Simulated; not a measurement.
# Sr2GaTaO6, r2SCAN: a self-consistent calculation at fixed positions

Program: an electronic-structure code (development build), plane waves with its own PAW datasets. The cell is a slab in vacuum. It was generated, and needn't be a real material.

## Input

Lengths are in Å, energies in eV and positions fractional. Keys for the starting density, mixing and convergence are left out.

```yaml
crystal:
  lattice:
    - [5.371124, 0.0, 0.0]
    - [2.735007, -4.757591, 0.0]
    - [0.0, 0.0, 20.41426325]
  atoms:
    - { symbol: Sr, position: [0.487766, 0.461986, 0.58140392] }
    - { symbol: Sr, position: [0.137376, 0.128308, 0.47315715] }
    - { symbol: Ga, position: [0.812713, 0.795775, 0.52637624] }
    - { symbol: Ta, position: [0.47663, 0.44931, 0.41637555] }
    - { symbol: O, position: [0.977624, 0.462947, 0.58293841] }
    - { symbol: O, position: [0.643564, 0.130628, 0.47221523] }
    - { symbol: O, position: [0.953762, 0.983467, 0.58362446] }
    - { symbol: O, position: [0.1428, 0.644382, 0.47652637] }
    - { symbol: O, position: [0.658389, 0.621407, 0.4668671] }
    - { symbol: O, position: [0.460839, 0.958058, 0.57731935] }
kpoints:
  mp_grid: { grid: [4, 4, 1], shift: [0.0, 0.5, 0.0] }
magnetization:
  spin_polarized: false
scf:
  occupations: { method: fermi_dirac }
  lower_state_search: "off"
hamiltonian:
  pseudopotentials: { kind: paw }
  xc: r2scan
efield:
  axis: 3
  dipole_correction: true
basis:
  ecutwfc: 500
```

## Result

- Free energy: -24256.4567 eV per cell, -2425.6457 eV per atom (its zero depends on the PAW datasets)
- Energy extrapolated to zero smearing: -24256.3472 eV per cell
- Valence electrons: 82
- k-points at the start of the run: 8
- Spin: not polarised

Electrons near each atom are the smooth valence density's integral over a sphere (radii in Å: Sr 1.40, Ga 1.40, Ta 1.40, O 0.95). The spheres may overlap, only waves up to 11 Å⁻¹ are summed, and the values aren't ionic charges.

| Atom | Electrons |
|---|---|
| Sr 1 | 8.00 |
| Sr 2 | 8.08 |
| Ga 3 | 13.38 |
| Ta 4 | 11.43 |
| O 5 | 5.51 |
| O 6 | 5.77 |
| O 7 | 5.51 |
| O 8 | 5.76 |
| O 9 | 5.73 |
| O 10 | 5.52 |

Long-wave Fourier components of the smooth valence density, as its integral over the cell times exp(-iG·r), in electrons:

| h k l | d, Å | Re | Im |
|---|---|---|---|
| 0 0 1 | 20.414 | -75.1 | 4.57 |
| 0 0 2 | 10.207 | 56.8 | -7.66 |
| 0 0 3 | 6.805 | -33.2 | 7.91 |
| 0 0 4 | 5.104 | 11.1 | -4.73 |
| 0 1 0 | 4.758 | -5.83 | 5.61 |
| 1 1 0 | 4.698 | 1.88 | 8.97 |
| 1 0 0 | 4.657 | -4.82 | 8.46 |
| 0 1 1 | 4.633 | 1.59 | -1.81 |
| 0 1 -1 | 4.633 | 7.21 | -10.3 |
| 1 1 1 | 4.579 | 0.13 | -13.0 |
| 1 1 -1 | 4.579 | -1.25 | -3.71 |
| 1 0 1 | 4.540 | 1.19 | -3.50 |
| 1 0 -1 | 4.540 | 5.88 | -13.2 |
| 0 1 2 | 4.312 | 4.31 | -0.10 |

This state isn't known to be the ground state.
